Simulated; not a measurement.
# Ni2F4, a composed functional: a self-consistent calculation at fixed positions

Program: an electronic-structure code (development build), plane waves with its own PAW datasets. The cell matches entry 9007538 of the Crystallography Open Database, at 1.010 times its volume per atom.

## Input

Lengths are in Å, energies in eV and positions fractional. Keys for the starting density, mixing and convergence are left out.

```yaml
crystal:
  lattice:
    - [4.665399, 0.0, 0.0]
    - [0.0, 4.665399, 0.0]
    - [0.0, 0.0, 3.094145]
  atoms:
    - { symbol: Ni, position: [0.0, 0.0, 0.0], spin: 2.0 }
    - { symbol: Ni, position: [0.5, 0.5, 0.5], spin: -2.0 }
    - { symbol: F, position: [0.3012, 0.3012, 0.0] }
    - { symbol: F, position: [0.1988, 0.8012, 0.5] }
    - { symbol: F, position: [0.6988, 0.6988, 0.0] }
    - { symbol: F, position: [0.8012, 0.1988, 0.5] }
kpoints:
  mp_grid: { grid: [2, 2, 4], shift: [0, 0, 0] }
magnetization:
  spin_polarized: true
scf:
  occupations: { method: fermi_dirac }
hamiltonian:
  pseudopotentials: { kind: paw }
  xc: { preset: r2scan0, exx: 0.393 }
basis:
  ecutwfc: 500
```

## Result

The hybrid ran on the mesh above. Its free energy and density were then corrected to a 4×4×6 mesh, by adding the change that an r2SCAN run showed between the two meshes.

- Free energy: -14925.0598 eV per cell, -2487.5100 eV per atom (its zero depends on the PAW datasets)
- Valence electrons: 64
- k-points at the start of the run: 9
- Spin: collinear
- Total spin moment of the cell: about 0.0 μB

Electrons near each atom are the smooth valence density's integral over a sphere (radii in Å: Ni 1.38, F 0.96). The spheres may overlap, only waves up to 11 Å⁻¹ are summed, and the values aren't ionic charges. The spin moments are the program's own, from other spheres that don't overlap.

| Atom | Electrons | Spin moment, μB |
|---|---|---|
| Ni 1 | 17.43 | 1.81 |
| Ni 2 | 17.43 | -1.81 |
| F 3 | 6.81 | -0.02 |
| F 4 | 6.81 | 0.02 |
| F 5 | 6.81 | -0.02 |
| F 6 | 6.81 | 0.02 |

Long-wave Fourier components of the smooth valence density, as its integral over the cell times exp(-iG·r), in electrons:

| h k l | d, Å | Re | Im |
|---|---|---|---|
| 1 1 0 | 3.299 | 30.1 | 0.00 |
| 1 -1 0 | 3.299 | 30.1 | 0.00 |
| 0 1 1 | 2.579 | 18.5 | 0.00 |
| 0 1 -1 | 2.579 | 18.5 | 0.00 |
| 1 0 1 | 2.579 | 18.5 | 0.00 |
| 1 0 -1 | 2.579 | 18.5 | 0.00 |
| 0 2 0 | 2.333 | 8.60 | 0.00 |
| 2 0 0 | 2.333 | 8.60 | 0.00 |
| 1 1 1 | 2.257 | -16.3 | 0.00 |
| 1 1 -1 | 2.257 | -16.3 | 0.00 |
| 1 -1 1 | 2.257 | 16.3 | 0.00 |
| 1 -1 -1 | 2.257 | 16.3 | 0.00 |
| 1 2 0 | 2.086 | 9.58 | 0.00 |
| 1 -2 0 | 2.086 | -9.58 | 0.00 |

This state isn't known to be the ground state.
